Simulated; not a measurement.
# In2Bi4Se8TeP, r2SCAN: a self-consistent calculation at fixed positions

Program: an electronic-structure code (development build), plane waves with its own PAW datasets. The cell is a crystal's, with a point defect. It was generated, and needn't be a real material.

## Input

Lengths are in Å, energies in eV and positions fractional. Keys for the starting density, mixing and convergence are left out.

```yaml
crystal:
  lattice:
    - [0.0387, 4.001425, -0.024627]
    - [10.092068, -1.902732, -0.040087]
    - [-4.562435, 2.018916, -10.151827]
  atoms:
    - { symbol: In, position: [0.815037, 0.069342, 0.442478] }
    - { symbol: In, position: [0.196906, 0.887079, 0.578346] }
    - { symbol: Bi, position: [0.240687, 0.275506, 0.877745] }
    - { symbol: Bi, position: [0.79205, 0.720691, 0.083543] }
    - { symbol: Bi, position: [0.598559, 0.330572, 0.226653] }
    - { symbol: Bi, position: [0.457973, 0.647942, 0.742404] }
    - { symbol: Se, position: [0.297286, 0.915416, 0.34331] }
    - { symbol: Se, position: [0.760701, 0.053641, 0.640846] }
    - { symbol: Se, position: [0.602724, 0.16232, 0.987535] }
    - { symbol: Se, position: [0.410474, 0.845119, 0.000869] }
    - { symbol: Se, position: [0.17754, 0.496924, 0.130137] }
    - { symbol: Se, position: [0.800212, 0.474856, 0.852986] }
    - { symbol: Se, position: [0.92648, 0.102963, 0.226261] }
    - { symbol: Se, position: [0.000641, 0.847635, 0.771331] }
    - { symbol: Te, position: [0.345173, 0.344429, 0.557746] }
    - { symbol: P, position: [0.630129, 0.683493, 0.473931] }
kpoints:
  mp_grid: { grid: [5, 2, 2], shift: [0.0, 0.0, 0.5] }
magnetization:
  spin_polarized: false
scf:
  occupations: { method: fermi_dirac }
  lower_state_search: "off"
hamiltonian:
  pseudopotentials: { kind: paw }
  xc: r2scan
basis:
  ecutwfc: 500
```

## Result

- Free energy: -112446.2217 eV per cell, -7027.8889 eV per atom (its zero depends on the PAW datasets)
- Energy extrapolated to zero smearing: -112446.0447 eV per cell
- Valence electrons: 235
- k-points at the start of the run: 10
- Spin: not polarised

Electrons near each atom are the smooth valence density's integral over a sphere (radii in Å: In 1.40, Bi 1.40, Se 1.40, Te 1.40, P 1.39). The spheres may overlap, only waves up to 11 Å⁻¹ are summed, and the values aren't ionic charges.

| Atom | Electrons |
|---|---|
| In 1 | 11.79 |
| In 2 | 11.73 |
| Bi 3 | 12.70 |
| Bi 4 | 12.72 |
| Bi 5 | 12.71 |
| Bi 6 | 12.75 |
| Se 7 | 15.21 |
| Se 8 | 15.40 |
| Se 9 | 15.13 |
| Se 10 | 15.06 |
| Se 11 | 14.97 |
| Se 12 | 15.03 |
| Se 13 | 14.96 |
| Se 14 | 15.20 |
| Te 15 | 14.05 |
| P 16 | 4.07 |

Long-wave Fourier components of the smooth valence density, as its integral over the cell times exp(-iG·r), in electrons:

| h k l | d, Å | Re | Im |
|---|---|---|---|
| 0 0 1 | 10.163 | 19.2 | 10.1 |
| 0 1 0 | 9.234 | 25.0 | -3.72 |
| 0 1 -1 | 8.862 | -13.8 | 9.77 |
| 0 1 1 | 5.765 | -41.0 | -4.75 |
| 0 1 -2 | 5.496 | 2.89 | -8.41 |
| 0 0 2 | 5.081 | -1.57 | -11.8 |
| 0 2 -1 | 5.048 | -15.3 | 0.79 |
| 0 2 0 | 4.617 | 2.81 | 17.9 |
| 0 2 -2 | 4.431 | -4.40 | 5.26 |
| 1 0 0 | 3.912 | -6.43 | 2.64 |
| 1 -1 1 | 3.893 | -9.64 | 7.16 |
| 0 1 2 | 3.840 | 13.5 | 0.96 |
| 1 0 1 | 3.804 | -8.07 | 7.66 |
| 1 -1 0 | 3.755 | -3.00 | 3.83 |

This state isn't known to be the ground state.
